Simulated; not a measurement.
# In8Pt2Yb2, a composed functional: a self-consistent calculation at fixed positions

Program: an electronic-structure code (development build), plane waves with its own PAW datasets. The cell is a slab in vacuum. It was generated, and needn't be a real material.

## Input

Lengths are in Å, energies in eV and positions fractional. Keys for the starting density, mixing and convergence are left out.

```yaml
crystal:
  lattice:
    - [17.364586, 0.0, 0.0]
    - [0.542054, -4.454318, 0.0]
    - [0.0, 0.0, 19.91017934]
  atoms:
    - { symbol: In, position: [0.237034, 0.384628, 0.52341016] }
    - { symbol: In, position: [0.043645, 0.478736, 0.43493334] }
    - { symbol: Pt, position: [0.625802, 0.677736, 0.49596281] }
    - { symbol: Pt, position: [0.840235, 0.088785, 0.55077664] }
    - { symbol: In, position: [0.686482, 0.15015, 0.5638791] }
    - { symbol: In, position: [0.94085, 0.510532, 0.55766404] }
    - { symbol: In, position: [0.787294, 0.590294, 0.48342814] }
    - { symbol: In, position: [0.528741, 0.238255, 0.49081863] }
    - { symbol: Yb, position: [0.08095, 0.945224, 0.5730827] }
    - { symbol: Yb, position: [0.391776, 0.798462, 0.47576906] }
    - { symbol: In, position: [0.17336, 0.906803, 0.4269173] }
    - { symbol: In, position: [0.923917, 0.057766, 0.43148502] }
kpoints:
  mp_grid: { grid: [1, 4, 1], shift: [0.5, 0.0, 0.0] }
magnetization:
  spin_polarized: false
scf:
  occupations: { method: cold, width: 0.0379 }
  lower_state_search: standard
hamiltonian:
  pseudopotentials: { kind: paw }
  xc: { exchange: r2scan, correlation: pbesol }
efield:
  axis: 3
  dipole_correction: true
  amplitude: -0.006
basis:
  ecutwfc: 500
```

## Result

- Free energy: -97698.1979 eV per cell, -8141.5165 eV per atom (its zero depends on the PAW datasets)
- Energy extrapolated to zero smearing: -97698.1947 eV per cell
- Valence electrons: 188
- k-points at the start of the run: 3
- Spin: not polarised

Electrons near each atom are the smooth valence density's integral over a sphere (radii in Å: In 1.40, Pt 1.40, Yb 1.40). The spheres may overlap, only waves up to 11 Å⁻¹ are summed, and the values aren't ionic charges.

| Atom | Electrons |
|---|---|
| In 1 | 11.33 |
| In 2 | 11.39 |
| Pt 3 | 16.90 |
| Pt 4 | 17.02 |
| In 5 | 11.40 |
| In 6 | 11.46 |
| In 7 | 11.41 |
| In 8 | 11.41 |
| Yb 9 | 21.93 |
| Yb 10 | 21.91 |
| In 11 | 11.34 |
| In 12 | 11.38 |

Long-wave Fourier components of the smooth valence density, as its integral over the cell times exp(-iG·r), in electrons:

| h k l | d, Å | Re | Im |
|---|---|---|---|
| 0 0 1 | 19.910 | -176 | 5.25 |
| 1 0 0 | 17.237 | 27.2 | 10.8 |
| 1 0 1 | 13.032 | -29.7 | -5.16 |
| 1 0 -1 | 13.032 | -13.1 | -16.6 |
| 0 0 2 | 9.955 | 144 | -9.30 |
| 1 0 2 | 8.621 | 20.7 | -0.02 |
| 1 0 -2 | 8.621 | -8.85 | 22.1 |
| 2 0 0 | 8.619 | 8.59 | -6.33 |
| 2 0 1 | 7.910 | -2.51 | 1.57 |
| 2 0 -1 | 7.910 | -11.8 | 7.53 |
| 0 0 3 | 6.637 | -100 | 11.1 |
| 2 0 2 | 6.516 | -5.09 | 5.90 |
| 2 0 -2 | 6.516 | 11.6 | -5.63 |
| 1 0 3 | 6.194 | -3.61 | 4.60 |

This state isn't known to be the ground state.
